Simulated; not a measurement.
# SmI2B2, a composed functional: a self-consistent calculation at fixed positions

Program: an electronic-structure code (development build), plane waves with its own PAW datasets. The cell is a known structure type with other elements put in, at an estimated volume. It was generated, and needn't be a real material.

## Input

Lengths are in Å, energies in eV and positions fractional. Keys for the starting density, mixing and convergence are left out.

```yaml
crystal:
  lattice:
    - [0.0, 4.450232, 0.0]
    - [4.450232, 0.0, 0.0]
    - [2.225116, 2.225116, -5.947665]
  atoms:
    - { symbol: Sm, position: [0.0, 0.0, 0.0] }
    - { symbol: I, position: [0.75, 0.25, 0.5] }
    - { symbol: I, position: [0.25, 0.75, 0.5] }
    - { symbol: B, position: [0.375, 0.375, 0.25] }
    - { symbol: B, position: [0.625, 0.625, 0.75] }
kpoints:
  mp_grid: { grid: [4, 4, 3], shift: [0.0, 0.0, 0.0] }
magnetization:
  spin_polarized: false
scf:
  occupations: { method: fermi_dirac }
  lower_state_search: standard
hamiltonian:
  pseudopotentials: { kind: paw }
  xc: { exchange: r2scan, correlation: pbe }
basis:
  ecutwfc: 500
```

## Result

- Free energy: -23612.5751 eV per cell, -4722.5150 eV per atom (its zero depends on the PAW datasets)
- Energy extrapolated to zero smearing: -23612.4676 eV per cell
- Valence electrons: 56
- k-points at the start of the run: 17
- Spin: not polarised

Electrons near each atom are the smooth valence density's integral over a sphere (radii in Å: Sm 1.40, I 1.40, B 1.15). The spheres may overlap, only waves up to 11 Å⁻¹ are summed, and the values aren't ionic charges.

| Atom | Electrons |
|---|---|
| Sm 1 | 13.58 |
| I 2 | 15.16 |
| I 3 | 15.16 |
| B 4 | 2.21 |
| B 5 | 2.21 |

Long-wave Fourier components of the smooth valence density, as its integral over the cell times exp(-iG·r), in electrons:

| h k l | d, Å | Re | Im |
|---|---|---|---|
| 0 0 1 | 5.948 | -16.0 | 0.00 |
| 0 1 0 | 4.168 | 8.29 | 0.00 |
| 0 1 1 | 4.168 | 8.29 | 0.00 |
| 1 0 0 | 4.168 | 8.29 | 0.00 |
| 1 0 1 | 4.168 | 8.29 | 0.00 |
| 1 1 1 | 3.147 | -9.07 | 0.00 |
| 1 -1 0 | 3.147 | -9.10 | 0.00 |
| 0 0 2 | 2.974 | 26.2 | 0.00 |
| 0 1 2 | 2.961 | 10.3 | 0.00 |
| 0 1 -1 | 2.961 | 10.3 | 0.00 |
| 1 0 2 | 2.961 | 10.3 | 0.00 |
| 1 0 -1 | 2.961 | 10.3 | 0.00 |
| 1 1 0 | 2.781 | 27.0 | 0.00 |
| 1 1 2 | 2.781 | 27.0 | 0.00 |

This state isn't known to be the ground state.
